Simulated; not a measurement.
# Al2AuSe4, r2SCAN: a self-consistent calculation at fixed positions

Program: an electronic-structure code (development build), plane waves with its own PAW datasets. The cell is a known structure type with other elements put in, at an estimated volume. It was generated, and needn't be a real material.

## Input

Lengths are in Å, energies in eV and positions fractional. Keys for the starting density, mixing and convergence are left out.

```yaml
crystal:
  lattice:
    - [0.0, 5.561033, 0.0]
    - [5.561033, 0.0, 0.0]
    - [2.780516, 2.780516, -5.231735]
  atoms:
    - { symbol: Al, position: [0.75, 0.25, 0.5] }
    - { symbol: Au, position: [0.0, 0.0, 0.0] }
    - { symbol: Se, position: [0.403, 0.413, 0.724] }
    - { symbol: Se, position: [0.587, 0.127, 0.276] }
    - { symbol: Se, position: [0.873, 0.863, 0.724] }
    - { symbol: Se, position: [0.137, 0.597, 0.276] }
    - { symbol: Al, position: [0.5, 0.5, 0.0] }
kpoints:
  mp_grid: { grid: [4, 4, 4], shift: [0.0, 0.0, 0.0] }
magnetization:
  spin_polarized: false
scf:
  occupations: { method: methfessel_paxton, width: 0.0319 }
  lower_state_search: "off"
hamiltonian:
  pseudopotentials: { kind: paw }
  xc: r2scan
basis:
  ecutwfc: 500
```

## Result

- Free energy: -36160.9217 eV per cell, -5165.8460 eV per atom (its zero depends on the PAW datasets)
- Energy extrapolated to zero smearing: -36160.9216 eV per cell
- Valence electrons: 89
- k-points at the start of the run: 14
- Spin: not polarised

Electrons near each atom are the smooth valence density's integral over a sphere (radii in Å: Al 1.40, Au 1.40, Se 1.40). The spheres may overlap, only waves up to 11 Å⁻¹ are summed, and the values aren't ionic charges.

| Atom | Electrons |
|---|---|
| Al 1 | 2.48 |
| Au 2 | 17.87 |
| Se 3 | 15.22 |
| Se 4 | 15.22 |
| Se 5 | 15.22 |
| Se 6 | 15.22 |
| Al 7 | 2.49 |

Long-wave Fourier components of the smooth valence density, as its integral over the cell times exp(-iG·r), in electrons:

| h k l | d, Å | Re | Im |
|---|---|---|---|
| 0 0 1 | 5.232 | 6.94 | 0.00 |
| 0 1 0 | 4.911 | 9.68 | -0.19 |
| 0 1 1 | 4.911 | 9.68 | 0.19 |
| 1 0 0 | 4.911 | 9.68 | 0.19 |
| 1 0 1 | 4.911 | 9.68 | -0.19 |
| 1 -1 0 | 3.932 | 14.8 | 0.00 |
| 1 1 1 | 3.932 | 14.8 | 0.00 |
| 1 1 0 | 3.143 | 13.2 | 43.6 |
| 1 -1 1 | 3.143 | 13.2 | 43.6 |
| 1 -1 -1 | 3.143 | 13.2 | -43.6 |
| 1 1 2 | 3.143 | 13.2 | -43.6 |
| 0 1 2 | 2.955 | 15.8 | -1.02 |
| 0 1 -1 | 2.955 | 15.8 | 1.02 |
| 1 0 2 | 2.955 | 15.8 | 1.02 |

This state isn't known to be the ground state.
